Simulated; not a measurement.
# Bi2, a composed functional: a self-consistent calculation at fixed positions

Program: an electronic-structure code (development build), plane waves with its own PAW datasets. The cell matches entry 8100521 of the Crystallography Open Database, at 1.013 times its volume per atom.

## Input

Lengths are in Å, energies in eV and positions fractional. Keys for the starting density, mixing and convergence are left out.

```yaml
crystal:
  lattice:
    - [3.3505437, 3.06846285, 0.0]
    - [3.3505437, -3.06846285, 0.0]
    - [1.15590082, 0.0, -3.10613322]
  atoms:
    - { symbol: Bi, position: [0.2518, 0.2518, 0.851] }
    - { symbol: Bi, position: [0.7482, 0.7482, 0.149] }
kpoints:
  mp_grid: { grid: [4, 4, 6], shift: [0.5, 0.5, 0.0] }
magnetization:
  spin_polarized: false
scf:
  occupations: { method: cold, width: 0.0406 }
  lower_state_search: "off"
hamiltonian:
  pseudopotentials: { kind: paw }
  xc: { exchange: slater, correlation: pbe }
basis:
  ecutwfc: 420
```

## Result

- Free energy: -23975.4189 eV per cell, -11987.7095 eV per atom (its zero depends on the PAW datasets)
- Energy extrapolated to zero smearing: -23975.4187 eV per cell
- Valence electrons: 30
- k-points at the start of the run: 32
- Spin: not polarised

Electrons near each atom are the smooth valence density's integral over a sphere (radii in Å: Bi 1.40). The spheres may overlap, only waves up to 11 Å⁻¹ are summed, and the values aren't ionic charges.

| Atom | Electrons |
|---|---|
| Bi 1 | 12.76 |
| Bi 2 | 12.76 |

Long-wave Fourier components of the smooth valence density, as its integral over the cell times exp(-iG·r), in electrons:

| h k l | d, Å | Re | Im |
|---|---|---|---|
| 0 1 0 | 4.389 | -0.24 | 0.00 |
| 1 0 0 | 4.389 | -0.24 | 0.00 |
| 1 1 0 | 3.140 | -16.4 | 0.00 |
| 0 0 1 | 3.106 | 9.65 | 0.00 |
| 1 -1 0 | 3.068 | 16.1 | 0.00 |
| 0 1 1 | 2.889 | 12.0 | 0.00 |
| 1 0 1 | 2.889 | 12.0 | 0.00 |
| 1 1 1 | 2.736 | -8.62 | 0.00 |
| 0 1 -1 | 2.286 | -8.91 | 0.00 |
| 1 0 -1 | 2.286 | -8.91 | 0.00 |
| 0 2 0 | 2.195 | -10.3 | 0.00 |
| 2 0 0 | 2.195 | -10.3 | 0.00 |
| 1 -1 1 | 2.183 | 6.02 | 0.00 |
| 1 -1 -1 | 2.183 | 6.02 | 0.00 |

This state isn't known to be the ground state.
